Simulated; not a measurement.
# Sr2Cd2BS8, PBE: a self-consistent calculation at fixed positions

Program: an electronic-structure code (development build), plane waves with its own PAW datasets. The cell is a crystal's, with a point defect. It was generated, and needn't be a real material.

## Input

Lengths are in Å, energies in eV and positions fractional. Keys for the starting density, mixing and convergence are left out.

```yaml
crystal:
  lattice:
    - [-9.979563, -0.075155, 0.151254]
    - [-0.083965, -4.864274, 3.092708]
    - [-0.009739, 4.790932, 2.975785]
  atoms:
    - { symbol: Sr, position: [0.000646, 0.028136, 0.018441] }
    - { symbol: Sr, position: [0.479686, 0.965517, 0.987809] }
    - { symbol: Cd, position: [0.243162, 0.604421, 0.270828] }
    - { symbol: Cd, position: [0.758038, 0.296826, 0.622018] }
    - { symbol: B, position: [0.263511, 0.26844, 0.721915] }
    - { symbol: S, position: [0.567777, 0.92513, 0.459985] }
    - { symbol: S, position: [0.421108, 0.456364, 0.924115] }
    - { symbol: S, position: [0.920735, 0.917406, 0.471536] }
    - { symbol: S, position: [0.081834, 0.485965, 0.915692] }
    - { symbol: S, position: [0.258474, 0.915995, 0.709036] }
    - { symbol: S, position: [0.740432, 0.680409, 0.909846] }
    - { symbol: S, position: [0.241621, 0.206992, 0.33219] }
    - { symbol: S, position: [0.740429, 0.338586, 0.210233] }
kpoints:
  mp_grid: { grid: [2, 4, 4], shift: [0.0, 0.0, 0.0] }
magnetization:
  spin_polarized: false
scf:
  occupations: { method: fermi_dirac }
  lower_state_search: "off"
hamiltonian:
  pseudopotentials: { kind: paw }
  xc: pbe
basis:
  ecutwfc: 420
```

## Result

- Free energy: -30974.7403 eV per cell, -2382.6723 eV per atom (its zero depends on the PAW datasets)
- Energy extrapolated to zero smearing: -30974.5639 eV per cell
- Valence electrons: 111
- k-points at the start of the run: 20
- Spin: not polarised

Electrons near each atom are the smooth valence density's integral over a sphere (radii in Å: Sr 1.40, Cd 1.40, B 1.15, S 1.32). The spheres may overlap, only waves up to 11 Å⁻¹ are summed, and the values aren't ionic charges.

| Atom | Electrons |
|---|---|
| Sr 1 | 8.06 |
| Sr 2 | 8.14 |
| Cd 3 | 18.96 |
| Cd 4 | 19.06 |
| B 5 | 2.74 |
| S 6 | 5.03 |
| S 7 | 5.38 |
| S 8 | 5.10 |
| S 9 | 5.29 |
| S 10 | 5.49 |
| S 11 | 5.33 |
| S 12 | 5.37 |
| S 13 | 5.08 |

Long-wave Fourier components of the smooth valence density, as its integral over the cell times exp(-iG·r), in electrons:

| h k l | d, Å | Re | Im |
|---|---|---|---|
| 1 0 0 | 9.975 | 0.72 | -4.38 |
| 0 1 0 | 5.191 | -4.52 | -6.95 |
| 0 0 1 | 5.081 | 0.13 | -2.31 |
| 2 0 0 | 4.988 | -29.4 | 1.60 |
| 0 1 -1 | 4.826 | -12.9 | 1.97 |
| 1 1 0 | 4.670 | 18.4 | 3.78 |
| 1 0 1 | 4.560 | -21.7 | -11.2 |
| 1 -1 0 | 4.543 | -20.1 | 8.53 |
| 1 0 -1 | 4.496 | 19.6 | -8.30 |
| 1 1 -1 | 4.370 | -27.7 | 0.84 |
| 1 -1 1 | 4.320 | 27.4 | 1.88 |
| 2 1 0 | 3.659 | 28.7 | 12.5 |
| 2 0 1 | 3.591 | 18.5 | 4.37 |
| 2 -1 0 | 3.537 | 24.3 | -6.52 |

This state isn't known to be the ground state.
